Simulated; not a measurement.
# MoNiF6, a composed functional: a self-consistent calculation at fixed positions

Program: an electronic-structure code (development build), plane waves with its own PAW datasets. The cell is a known structure type with other elements put in, then strained and with its atoms displaced. It was generated, and needn't be a real material.

## Input

Lengths are in Å, energies in eV and positions fractional. Keys for the starting density, mixing and convergence are left out.

```yaml
crystal:
  lattice:
    - [2.446011, 4.216178, -0.118645]
    - [-2.540565, 4.270769, -0.118418]
    - [0.031315, -2.951574, 4.661417]
  atoms:
    - { symbol: Mo, position: [0.478659, 0.516315, 0.527378] }
    - { symbol: Ni, position: [0.990687, 0.05933, 0.027955] }
    - { symbol: F, position: [0.235919, 0.620043, 0.716031] }
    - { symbol: F, position: [0.951073, 0.282163, 0.779969] }
    - { symbol: F, position: [0.553525, 0.954211, 0.727837] }
    - { symbol: F, position: [0.690713, 0.392284, 0.199778] }
    - { symbol: F, position: [0.058513, 0.758191, 0.233573] }
    - { symbol: F, position: [0.311354, 0.123287, 0.213044] }
kpoints:
  mp_grid: { grid: [5, 5, 4], shift: [0.5, 0.5, 0.5] }
magnetization:
  spin_polarized: false
scf:
  occupations: { method: fermi_dirac }
  lower_state_search: "off"
hamiltonian:
  pseudopotentials: { kind: paw }
  xc: { exchange: r2scan, correlation: pbe }
basis:
  ecutwfc: 500
```

## Result

- Free energy: -15666.9251 eV per cell, -1958.3656 eV per atom (its zero depends on the PAW datasets)
- Energy extrapolated to zero smearing: -15666.8226 eV per cell
- Valence electrons: 74
- k-points at the start of the run: 50
- Spin: not polarised

Electrons near each atom are the smooth valence density's integral over a sphere (radii in Å: Mo 1.40, Ni 1.38, F 0.96). The spheres may overlap, only waves up to 11 Å⁻¹ are summed, and the values aren't ionic charges.

| Atom | Electrons |
|---|---|
| Mo 1 | 13.15 |
| Ni 2 | 19.49 |
| F 3 | 6.89 |
| F 4 | 6.72 |
| F 5 | 6.73 |
| F 6 | 6.78 |
| F 7 | 6.72 |
| F 8 | 7.08 |

Long-wave Fourier components of the smooth valence density, as its integral over the cell times exp(-iG·r), in electrons:

| h k l | d, Å | Re | Im |
|---|---|---|---|
| 0 0 1 | 4.577 | 8.29 | -0.89 |
| 1 1 -1 | 4.113 | 4.89 | -3.22 |
| 0 1 0 | 4.106 | 4.66 | -6.61 |
| 1 0 0 | 4.034 | 7.43 | -4.69 |
| 0 1 -1 | 3.714 | 24.1 | -6.27 |
| 1 0 -1 | 3.664 | 23.9 | 8.42 |
| 1 1 0 | 3.521 | 22.6 | -5.06 |
| 1 1 -2 | 2.742 | 17.3 | 3.95 |
| 0 1 1 | 2.658 | 15.3 | -11.4 |
| 1 0 1 | 2.636 | 19.9 | -1.08 |
| 1 -1 0 | 2.493 | 5.98 | 3.11 |
| 1 2 -1 | 2.482 | 9.91 | -3.78 |
| 2 1 -1 | 2.435 | -3.98 | -2.31 |
| 0 1 -2 | 2.350 | 4.55 | -1.27 |

This state isn't known to be the ground state.
